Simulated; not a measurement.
# S4Na4Co4, a composed functional: a self-consistent calculation at fixed positions

Program: an electronic-structure code (development build), plane waves with its own PAW datasets. The cell is a known structure type with other elements put in, at an estimated volume. It was generated, and needn't be a real material.

## Input

Lengths are in Å, energies in eV and positions fractional. Keys for the starting density, mixing and convergence are left out.

```yaml
crystal:
  lattice:
    - [0.0, 0.0, 5.07718541]
    - [4.82093284, -4.82093284, 2.53859321]
    - [4.82093284, 4.82093284, -2.53859321]
  atoms:
    - { symbol: S, position: [0.0, 0.2917, 0.2917] }
    - { symbol: S, position: [0.2917, 0.7083, 0.2917] }
    - { symbol: S, position: [0.0, 0.7083, 0.7083] }
    - { symbol: S, position: [0.7083, 0.2917, 0.7083] }
    - { symbol: Na, position: [0.1736, 0.3264, 0.6736] }
    - { symbol: Na, position: [0.5, 0.3264, 0.3264] }
    - { symbol: Na, position: [0.8264, 0.6736, 0.3264] }
    - { symbol: Na, position: [0.5, 0.6736, 0.6736] }
    - { symbol: Co, position: [0.1483, 0.0, 0.2966] }
    - { symbol: Co, position: [0.1483, 0.7034, 0.0] }
    - { symbol: Co, position: [0.8517, 0.0, 0.7034] }
    - { symbol: Co, position: [0.8517, 0.2966, 0.0] }
kpoints:
  mp_grid: { grid: [4, 3, 3], shift: [0.0, 0.5, 0.5] }
magnetization:
  spin_polarized: false
scf:
  occupations: { method: fermi_dirac, width: 0.0222 }
  lower_state_search: "off"
hamiltonian:
  pseudopotentials: { kind: paw }
  xc: { exchange: { rpw86: 0.5, rpbe: 0.5 }, correlation: pbe }
basis:
  ecutwfc: 420
```

## Result

- Free energy: -30179.1396 eV per cell, -2514.9283 eV per atom (its zero depends on the PAW datasets)
- Energy extrapolated to zero smearing: -30179.1117 eV per cell
- Valence electrons: 128
- k-points at the start of the run: 14
- Spin: not polarised

Electrons near each atom are the smooth valence density's integral over a sphere (radii in Å: S 1.32, Na 1.40, Co 1.39). The spheres may overlap, only waves up to 11 Å⁻¹ are summed, and the values aren't ionic charges.

| Atom | Electrons |
|---|---|
| S 1 | 5.98 |
| S 2 | 5.98 |
| S 3 | 5.98 |
| S 4 | 5.98 |
| Na 5 | 8.45 |
| Na 6 | 8.45 |
| Na 7 | 8.45 |
| Na 8 | 8.45 |
| Co 9 | 17.05 |
| Co 10 | 17.05 |
| Co 11 | 17.05 |
| Co 12 | 17.05 |

Long-wave Fourier components of the smooth valence density, as its integral over the cell times exp(-iG·r), in electrons:

| h k l | d, Å | Re | Im |
|---|---|---|---|
| 0 0 1 | 6.818 | 2.01 | 0.00 |
| 0 1 0 | 6.818 | 2.01 | 0.00 |
| 0 1 1 | 4.821 | -9.48 | 0.00 |
| 0 1 -1 | 4.821 | -9.48 | 0.00 |
| 1 0 0 | 4.492 | 33.1 | 0.00 |
| 1 0 -1 | 4.492 | 33.1 | 0.00 |
| 1 1 0 | 4.492 | 33.1 | 0.00 |
| 1 1 -1 | 4.492 | 33.1 | 0.00 |
| 0 0 2 | 3.409 | -22.6 | 0.00 |
| 0 2 0 | 3.409 | -22.6 | 0.00 |
| 1 0 1 | 3.287 | -1.68 | 0.00 |
| 1 0 -2 | 3.287 | -1.69 | 0.00 |
| 1 -1 0 | 3.287 | -1.68 | 0.00 |
| 1 1 1 | 3.287 | -1.68 | 0.00 |

This state isn't known to be the ground state.
